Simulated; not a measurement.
# Ba2Al2Sr3, r2SCAN: a self-consistent calculation at fixed positions

Program: an electronic-structure code (development build), plane waves with its own PAW datasets. The cell is a known structure type with other elements put in, at an estimated volume. It was generated, and needn't be a real material.

## Input

Lengths are in Å, energies in eV and positions fractional. Keys for the starting density, mixing and convergence are left out.

```yaml
crystal:
  lattice:
    - [0.0, 0.0, 5.134681]
    - [4.637207, 0.0, 0.0]
    - [2.318604, 10.279229, -2.567341]
  atoms:
    - { symbol: Ba, position: [0.3584, 0.6416, 0.7168] }
    - { symbol: Ba, position: [0.6416, 0.3584, 0.2832] }
    - { symbol: Al, position: [0.4351, 0.0649, 0.8702] }
    - { symbol: Al, position: [0.5649, 0.9351, 0.1298] }
    - { symbol: Sr, position: [0.0, 0.5, 0.0] }
    - { symbol: Sr, position: [0.1832, 0.8168, 0.3664] }
    - { symbol: Sr, position: [0.8168, 0.1832, 0.6336] }
kpoints:
  mp_grid: { grid: [4, 4, 2], shift: [0.0, 0.5, 0.5] }
magnetization:
  spin_polarized: false
scf:
  occupations: { method: cold, width: 0.1791 }
  lower_state_search: "off"
hamiltonian:
  pseudopotentials: { kind: paw }
  xc: r2scan
basis:
  ecutwfc: 500
```

## Result

- Free energy: -23672.4185 eV per cell, -3381.7741 eV per atom (its zero depends on the PAW datasets)
- Energy extrapolated to zero smearing: -23672.4268 eV per cell
- Valence electrons: 56
- k-points at the start of the run: 16
- Spin: not polarised

Electrons near each atom are the smooth valence density's integral over a sphere (radii in Å: Ba 1.40, Al 1.40, Sr 1.40). The spheres may overlap, only waves up to 11 Å⁻¹ are summed, and the values aren't ionic charges.

| Atom | Electrons |
|---|---|
| Ba 1 | 7.56 |
| Ba 2 | 7.56 |
| Al 3 | 2.08 |
| Al 4 | 2.08 |
| Sr 5 | 7.97 |
| Sr 6 | 8.05 |
| Sr 7 | 8.05 |

Long-wave Fourier components of the smooth valence density, as its integral over the cell times exp(-iG·r), in electrons:

| h k l | d, Å | Re | Im |
|---|---|---|---|
| 0 0 1 | 10.279 | -3.13 | 0.00 |
| 0 0 2 | 5.140 | -6.62 | 0.00 |
| 1 0 0 | 4.982 | 1.52 | 0.00 |
| 1 0 -1 | 4.982 | 1.52 | 0.00 |
| 0 1 0 | 4.524 | -5.69 | 0.00 |
| 0 1 1 | 4.524 | -5.69 | 0.00 |
| 1 0 1 | 4.109 | 3.04 | 0.00 |
| 1 0 -2 | 4.109 | 3.05 | 0.00 |
| 0 1 2 | 3.841 | -7.66 | 0.00 |
| 0 1 -1 | 3.841 | -7.65 | 0.00 |
| 1 1 0 | 3.442 | 11.9 | 0.00 |
| 1 -1 -1 | 3.442 | 11.9 | 0.00 |
| 0 0 3 | 3.426 | 17.3 | 0.00 |
| 1 1 1 | 3.263 | -14.0 | 0.00 |

This state isn't known to be the ground state.
